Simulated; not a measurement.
# Ag2As4Ce2, PBE: a self-consistent calculation at fixed positions

Program: an electronic-structure code (development build), plane waves with its own PAW datasets. The cell is strained, with displaced atoms. It was generated, and needn't be a real material.

## Input

Lengths are in Å, energies in eV and positions fractional. Keys for the starting density, mixing and convergence are left out.

```yaml
crystal:
  lattice:
    - [4.001551, 0.055692, -0.064126]
    - [0.055692, 3.923691, -0.090672]
    - [-0.165535, -0.23406, 10.235639]
  atoms:
    - { symbol: Ag, position: [0.839032, 0.267702, 0.017002] }
    - { symbol: Ag, position: [0.215529, 0.732664, 0.005534] }
    - { symbol: As, position: [0.253836, 0.317701, 0.145935] }
    - { symbol: As, position: [0.706981, 0.647997, 0.844147] }
    - { symbol: Ce, position: [0.216437, 0.255677, 0.700393] }
    - { symbol: Ce, position: [0.754098, 0.700335, 0.294095] }
    - { symbol: As, position: [0.786438, 0.274313, 0.513676] }
    - { symbol: As, position: [0.286049, 0.63321, 0.514512] }
kpoints:
  mp_grid: { grid: [5, 5, 2], shift: [0.5, 0.0, 0.5] }
magnetization:
  spin_polarized: false
scf:
  occupations: { method: fermi_dirac }
  lower_state_search: "off"
hamiltonian:
  pseudopotentials: { kind: paw }
  xc: pbe
basis:
  ecutwfc: 420
```

## Result

- Free energy: -47756.9353 eV per cell, -5969.6169 eV per atom (its zero depends on the PAW datasets)
- Energy extrapolated to zero smearing: -47756.7933 eV per cell
- Valence electrons: 122
- k-points at the start of the run: 25
- Spin: not polarised

Electrons near each atom are the smooth valence density's integral over a sphere (radii in Å: Ag 1.40, As 1.40, Ce 1.40). The spheres may overlap, only waves up to 11 Å⁻¹ are summed, and the values aren't ionic charges.

| Atom | Electrons |
|---|---|
| Ag 1 | 18.78 |
| Ag 2 | 18.64 |
| As 3 | 14.95 |
| As 4 | 14.31 |
| Ce 5 | 9.65 |
| Ce 6 | 9.40 |
| As 7 | 14.46 |
| As 8 | 14.46 |

Long-wave Fourier components of the smooth valence density, as its integral over the cell times exp(-iG·r), in electrons:

| h k l | d, Å | Re | Im |
|---|---|---|---|
| 0 0 1 | 10.224 | 18.1 | 0.41 |
| 0 0 2 | 5.112 | 35.3 | -10.1 |
| 1 0 0 | 3.999 | 9.29 | -2.26 |
| 0 1 0 | 3.920 | -27.1 | -4.52 |
| 1 0 -1 | 3.764 | 13.9 | -0.41 |
| 0 1 -1 | 3.716 | 5.21 | 2.91 |
| 1 0 1 | 3.685 | 2.66 | -4.67 |
| 0 1 1 | 3.606 | -5.17 | 1.03 |
| 0 0 3 | 3.408 | -6.48 | -1.55 |
| 1 0 -2 | 3.199 | 33.7 | 1.30 |
| 0 1 -2 | 3.181 | 18.5 | -2.56 |
| 1 0 2 | 3.103 | -13.4 | -7.75 |
| 0 1 2 | 3.045 | -29.9 | -3.14 |
| 1 1 0 | 2.838 | 15.7 | -7.88 |

This state isn't known to be the ground state.
